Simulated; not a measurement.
# Ru3Ce3Si3, a composed functional: a self-consistent calculation at fixed positions

Program: an electronic-structure code (development build), plane waves with its own PAW datasets. The cell is a known structure type with other elements put in, then strained and with its atoms displaced. It was generated, and needn't be a real material.

## Input

Lengths are in Å, energies in eV and positions fractional. Keys for the starting density, mixing and convergence are left out.

```yaml
crystal:
  lattice:
    - [3.697486, 6.232346, 0.031042]
    - [-3.697015, 6.232074, 0.060248]
    - [-0.016044, 0.028954, 4.037001]
  atoms:
    - { symbol: Ru, position: [0.247676, 0.753718, 0.000376] }
    - { symbol: Ru, position: [0.751198, 0.01478, 0.017551] }
    - { symbol: Ru, position: [0.006344, 0.223726, 0.007141] }
    - { symbol: Ce, position: [0.591745, 0.402792, 0.504318] }
    - { symbol: Ce, position: [0.419634, 0.99368, 0.544272] }
    - { symbol: Ce, position: [0.004616, 0.579993, 0.48454] }
    - { symbol: Si, position: [0.013918, 0.993395, 0.500431] }
    - { symbol: Si, position: [0.318717, 0.325589, 0.005815] }
    - { symbol: Si, position: [0.66121, 0.673532, 0.002075] }
kpoints:
  mp_grid: { grid: [3, 3, 5], shift: [0.0, 0.0, 0.5] }
magnetization:
  spin_polarized: false
scf:
  occupations: { method: fermi_dirac }
  lower_state_search: "off"
hamiltonian:
  pseudopotentials: { kind: paw }
  xc: { exchange: { b88: 0.71, rpbe: 0.29 }, correlation: pbesol }
basis:
  ecutwfc: 420
```

## Result

- Free energy: -39451.7748 eV per cell, -4383.5305 eV per atom (its zero depends on the PAW datasets)
- Energy extrapolated to zero smearing: -39451.5905 eV per cell
- Valence electrons: 96
- k-points at the start of the run: 23
- Spin: not polarised

Electrons near each atom are the smooth valence density's integral over a sphere (radii in Å: Ru 1.40, Ce 1.40, Si 1.40). The spheres may overlap, only waves up to 11 Å⁻¹ are summed, and the values aren't ionic charges.

| Atom | Electrons |
|---|---|
| Ru 1 | 14.95 |
| Ru 2 | 14.94 |
| Ru 3 | 15.00 |
| Ce 4 | 9.35 |
| Ce 5 | 9.41 |
| Ce 6 | 9.36 |
| Si 7 | 3.41 |
| Si 8 | 3.42 |
| Si 9 | 3.38 |

Long-wave Fourier components of the smooth valence density, as its integral over the cell times exp(-iG·r), in electrons:

| h k l | d, Å | Re | Im |
|---|---|---|---|
| 1 0 0 | 6.360 | 7.83 | -0.72 |
| 0 1 0 | 6.359 | 10.4 | -1.51 |
| 1 1 0 | 6.232 | 10.1 | -0.23 |
| 0 0 1 | 4.037 | 17.8 | -0.57 |
| 1 -1 0 | 3.697 | -13.4 | 10.8 |
| 2 1 0 | 3.622 | -12.3 | -9.45 |
| 1 2 0 | 3.622 | -9.88 | 7.14 |
| 0 1 1 | 3.430 | 13.6 | 0.08 |
| 1 1 1 | 3.411 | 15.6 | -1.26 |
| 1 0 1 | 3.409 | 13.6 | -3.23 |
| 1 0 -1 | 3.407 | 10.1 | 1.76 |
| 0 1 -1 | 3.386 | 14.1 | -1.26 |
| 1 1 -1 | 3.366 | 11.9 | 0.46 |
| 2 0 0 | 3.180 | -0.81 | -2.03 |

This state isn't known to be the ground state.
